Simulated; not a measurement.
# B, PBE: a self-consistent calculation at fixed positions

Program: an electronic-structure code (development build), plane waves with its own PAW datasets. The system is an isolated atom, molecule or cluster in a periodic box.

## Input

Lengths are in Å, energies in eV and positions fractional. Keys for the starting density, mixing and convergence are left out.

```yaml
crystal:
  lattice:
    - [9.645733, 0.0, 0.0]
    - [0.0, 9.413476, 0.0]
    - [0.0, 0.0, 8.408679]
  atoms:
    - { symbol: B, position: [0.061332, 0.212218, 0.618196] }
kpoints:
  mp_grid: { grid: [1, 1, 1], shift: [0.0, 0.0, 0.0] }
magnetization:
  spin_polarized: false
scf:
  occupations: { method: fermi_dirac }
  lower_state_search: "off"
hamiltonian:
  pseudopotentials: { kind: paw }
  xc: pbe
basis:
  ecutwfc: 420
```

## Result

- Free energy: -149.4807 eV per cell, -149.4807 eV per atom (its zero depends on the PAW datasets)
- Energy extrapolated to zero smearing: -149.3456 eV per cell
- Valence electrons: 3
- k-points at the start of the run: 1
- Spin: not polarised

Electrons near each atom are the smooth valence density's integral over a sphere (radii in Å: B 1.15). The spheres may overlap, only waves up to 11 Å⁻¹ are summed, and the values aren't ionic charges.

| Atom | Electrons |
|---|---|
| B 1 | 1.88 |

Long-wave Fourier components of the smooth valence density, as its integral over the cell times exp(-iG·r), in electrons:

| h k l | d, Å | Re | Im |
|---|---|---|---|
| 1 0 0 | 9.646 | 2.51 | -1.02 |
| 0 1 0 | 9.414 | 0.63 | -2.62 |
| 0 0 1 | 8.409 | -1.93 | 1.77 |
| 1 1 0 | 6.737 | -0.36 | -2.41 |
| 1 -1 0 | 6.737 | 1.42 | 1.98 |
| 1 0 1 | 6.338 | -1.02 | 2.14 |
| 1 0 -1 | 6.338 | -2.22 | -0.83 |
| 0 1 1 | 6.271 | 1.14 | 2.07 |
| 0 1 -1 | 6.271 | -1.96 | 1.32 |
| 1 1 1 | 5.258 | 1.67 | 1.35 |
| 1 1 -1 | 5.258 | -1.20 | 1.78 |
| 1 -1 1 | 5.258 | -2.10 | -0.44 |
| 1 -1 -1 | 5.258 | 0.26 | -2.13 |
| 2 0 0 | 4.823 | 1.45 | -1.40 |

This state isn't known to be the ground state.
